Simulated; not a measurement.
# Pb8Ti4, a composed functional: a self-consistent calculation at fixed positions

Program: an electronic-structure code (development build), plane waves with its own PAW datasets. The cell is a known structure type with other elements put in, at an estimated volume. It was generated, and needn't be a real material.

## Input

Lengths are in Å, energies in eV and positions fractional. Keys for the starting density, mixing and convergence are left out.

```yaml
crystal:
  lattice:
    - [6.75395, 0.0, 0.0]
    - [0.0, 7.31172, 0.0]
    - [-1.025735, 0.0, 6.896269]
  atoms:
    - { symbol: Pb, position: [0.401, 0.109, 0.216] }
    - { symbol: Pb, position: [0.599, 0.609, 0.284] }
    - { symbol: Pb, position: [0.599, 0.891, 0.784] }
    - { symbol: Pb, position: [0.401, 0.391, 0.716] }
    - { symbol: Ti, position: [0.214, 0.447, 0.305] }
    - { symbol: Ti, position: [0.786, 0.947, 0.195] }
    - { symbol: Ti, position: [0.786, 0.553, 0.695] }
    - { symbol: Ti, position: [0.214, 0.053, 0.805] }
    - { symbol: Pb, position: [0.923, 0.27, 0.005] }
    - { symbol: Pb, position: [0.077, 0.77, 0.495] }
    - { symbol: Pb, position: [0.077, 0.73, 0.995] }
    - { symbol: Pb, position: [0.923, 0.23, 0.505] }
kpoints:
  mp_grid: { grid: [3, 3, 3], shift: [0.0, 0.5, 0.5] }
magnetization:
  spin_polarized: false
scf:
  occupations: { method: fermi_dirac, width: 0.1236 }
  lower_state_search: "off"
hamiltonian:
  pseudopotentials: { kind: paw }
  xc: { exchange: r2scan, correlation: pbesol }
basis:
  ecutwfc: 500
```

## Result

- Free energy: -105510.8702 eV per cell, -8792.5725 eV per atom (its zero depends on the PAW datasets)
- Energy extrapolated to zero smearing: -105510.5397 eV per cell
- Valence electrons: 160
- k-points at the start of the run: 10
- Spin: not polarised

Electrons near each atom are the smooth valence density's integral over a sphere (radii in Å: Pb 1.40, Ti 1.40). The spheres may overlap, only waves up to 11 Å⁻¹ are summed, and the values aren't ionic charges.

| Atom | Electrons |
|---|---|
| Pb 1 | 12.04 |
| Pb 2 | 12.04 |
| Pb 3 | 12.04 |
| Pb 4 | 12.04 |
| Ti 5 | 10.67 |
| Ti 6 | 10.67 |
| Ti 7 | 10.67 |
| Ti 8 | 10.67 |
| Pb 9 | 12.10 |
| Pb 10 | 12.10 |
| Pb 11 | 12.10 |
| Pb 12 | 12.10 |

Long-wave Fourier components of the smooth valence density, as its integral over the cell times exp(-iG·r), in electrons:

| h k l | d, Å | Re | Im |
|---|---|---|---|
| 1 0 0 | 6.681 | 13.0 | 0.00 |
| 0 1 1 | 5.017 | 14.2 | 0.00 |
| 0 1 -1 | 5.017 | 14.2 | 0.00 |
| 1 1 0 | 4.932 | -8.25 | 0.00 |
| 1 -1 0 | 4.932 | 8.25 | 0.00 |
| 1 1 -1 | 4.235 | -20.9 | 0.00 |
| 1 -1 -1 | 4.235 | -20.9 | 0.00 |
| 1 1 1 | 3.820 | 6.63 | 0.00 |
| 1 -1 1 | 3.820 | 6.63 | 0.00 |
| 0 2 0 | 3.656 | -1.65 | 0.00 |
| 0 0 2 | 3.448 | -21.4 | 0.00 |
| 2 0 0 | 3.340 | 1.32 | 0.00 |
| 1 0 -2 | 3.266 | 35.5 | 0.00 |
| 0 2 1 | 3.230 | -12.9 | 0.00 |

This state isn't known to be the ground state.
